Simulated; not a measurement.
# LaRbO2, a composed functional: a self-consistent calculation at fixed positions

Program: an electronic-structure code (development build), plane waves with its own PAW datasets. The cell matches entry 1534328 of the Crystallography Open Database, at 0.996 times its volume per atom.

## Input

Lengths are in Å, energies in eV and positions fractional. Keys for the starting density, mixing and convergence are left out.

```yaml
crystal:
  lattice:
    - [3.733954, 0.0, 0.0]
    - [-1.866977, 3.2337, 0.0]
    - [0.0, -2.155797, 6.537835]
  atoms:
    - { symbol: La, position: [0.5, 0.0, 0.5] }
    - { symbol: Rb, position: [0.0, 0.0, 0.0] }
    - { symbol: O, position: [0.22, 0.44, 0.66] }
    - { symbol: O, position: [0.78, 0.56, 0.34] }
kpoints:
  mp_grid: { grid: [6, 6, 3], shift: [0.0, 0.5, 0.5] }
magnetization:
  spin_polarized: false
scf:
  occupations: { method: fermi_dirac }
  lower_state_search: "off"
hamiltonian:
  pseudopotentials: { kind: paw }
  xc: { exchange: r2scan, correlation: pbesol }
basis:
  ecutwfc: 500
```

## Result

- Free energy: -10705.3573 eV per cell, -2676.3393 eV per atom (its zero depends on the PAW datasets)
- Energy extrapolated to zero smearing: -10705.3573 eV per cell
- Valence electrons: 32
- k-points at the start of the run: 33
- Spin: not polarised

Electrons near each atom are the smooth valence density's integral over a sphere (radii in Å: La 1.40, Rb 1.40, O 0.95). The spheres may overlap, only waves up to 11 Å⁻¹ are summed, and the values aren't ionic charges.

| Atom | Electrons |
|---|---|
| La 1 | 8.34 |
| Rb 2 | 7.49 |
| O 3 | 5.71 |
| O 4 | 5.71 |

Long-wave Fourier components of the smooth valence density, as its integral over the cell times exp(-iG·r), in electrons:

| h k l | d, Å | Re | Im |
|---|---|---|---|
| 0 0 1 | 6.538 | -7.59 | 0.00 |
| 0 0 2 | 3.269 | 5.01 | 0.00 |
| 0 1 -1 | 3.191 | 1.86 | 0.00 |
| 1 0 0 | 3.191 | 1.86 | 0.00 |
| 1 -1 0 | 3.191 | 1.86 | 0.00 |
| 0 1 0 | 3.071 | -0.26 | 0.00 |
| 1 0 -1 | 3.071 | -0.26 | 0.00 |
| 1 -1 1 | 3.071 | -0.26 | 0.00 |
| 0 1 -2 | 2.700 | 13.3 | 0.00 |
| 1 0 1 | 2.700 | 13.3 | 0.00 |
| 1 -1 -1 | 2.700 | 13.3 | 0.00 |
| 1 0 -2 | 2.495 | 6.67 | 0.00 |
| 1 -1 2 | 2.495 | 6.67 | 0.00 |
| 0 1 1 | 2.495 | 6.67 | 0.00 |

This state isn't known to be the ground state.
